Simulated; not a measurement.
# Rh2Zn2F8, r2SCAN with spin-orbit coupling: a self-consistent calculation at fixed positions

Program: an electronic-structure code (development build), plane waves with its own PAW datasets. The cell is a known structure type with other elements put in, then strained and with its atoms displaced. It was generated, and needn't be a real material.

## Input

Lengths are in Å, energies in eV and positions fractional. Keys for the starting density, mixing and convergence are left out.

```yaml
crystal:
  lattice:
    - [4.765865, 0.010533, 0.009072]
    - [0.012864, 5.880391, 0.089925]
    - [-0.01751, 0.076669, 4.964344]
  atoms:
    - { symbol: Rh, position: [0.016328, 0.788871, 0.214692] }
    - { symbol: Rh, position: [0.043236, 0.215323, 0.73067] }
    - { symbol: Zn, position: [0.509232, 0.669534, 0.72734] }
    - { symbol: Zn, position: [0.464177, 0.312344, 0.288322] }
    - { symbol: F, position: [0.241014, 0.619133, 0.383723] }
    - { symbol: F, position: [0.768279, 0.611724, 0.097776] }
    - { symbol: F, position: [0.758344, 0.384869, 0.639457] }
    - { symbol: F, position: [0.256324, 0.374417, 0.897224] }
    - { symbol: F, position: [0.768873, 0.891332, 0.582296] }
    - { symbol: F, position: [0.209849, 0.928894, 0.932844] }
    - { symbol: F, position: [0.244387, 0.13154, 0.45951] }
    - { symbol: F, position: [0.786516, 0.112883, 0.022711] }
kpoints:
  mp_grid: { grid: [4, 3, 4], shift: [0.5, 0.0, 0.5] }
magnetization:
  noncollinear: true
  spin_orbit: true
scf:
  occupations: { method: fermi_dirac }
hamiltonian:
  pseudopotentials: { kind: paw_fr }
  xc: r2scan
basis:
  ecutwfc: 500
```

## Result

- Free energy: -25928.2323 eV per cell, -2160.6860 eV per atom (its zero depends on the PAW datasets)
- Energy extrapolated to zero smearing: -25928.1575 eV per cell
- Valence electrons: 114
- k-points at the start of the run: 24
- Spin: spinor wavefunctions, with every site's spin moment under 0.01 μB

Electrons near each atom are the smooth valence density's integral over a sphere (radii in Å: Rh 1.40, Zn 1.40, F 0.96). The spheres may overlap, only waves up to 11 Å⁻¹ are summed, and the values aren't ionic charges.

| Atom | Electrons |
|---|---|
| Rh 1 | 17.89 |
| Rh 2 | 18.48 |
| Zn 3 | 11.21 |
| Zn 4 | 11.72 |
| F 5 | 6.98 |
| F 6 | 6.91 |
| F 7 | 6.91 |
| F 8 | 7.03 |
| F 9 | 6.73 |
| F 10 | 6.82 |
| F 11 | 7.00 |
| F 12 | 6.74 |

Long-wave Fourier components of the smooth valence density, as its integral over the cell times exp(-iG·r), in electrons:

| h k l | d, Å | Re | Im |
|---|---|---|---|
| 0 1 0 | 5.878 | -1.28 | -2.96 |
| 0 0 1 | 4.963 | -0.51 | 4.52 |
| 1 0 0 | 4.766 | 12.4 | -6.62 |
| 0 1 1 | 3.851 | 15.8 | 4.93 |
| 0 1 -1 | 3.736 | -10.8 | 2.54 |
| 1 1 0 | 3.710 | 9.38 | 0.27 |
| 1 -1 0 | 3.694 | 21.8 | -2.35 |
| 1 0 -1 | 3.440 | 9.46 | 2.63 |
| 1 0 1 | 3.434 | 3.11 | 1.80 |
| 1 1 1 | 2.998 | 39.3 | 0.18 |
| 1 -1 -1 | 2.993 | 30.3 | -8.29 |
| 1 1 -1 | 2.946 | -32.8 | 2.59 |
| 0 2 0 | 2.939 | -22.1 | -1.78 |
| 1 -1 1 | 2.934 | -33.9 | 0.42 |

A later search on this cell and these settings reached a state 11 meV per atom lower, so the state above isn't the ground state.
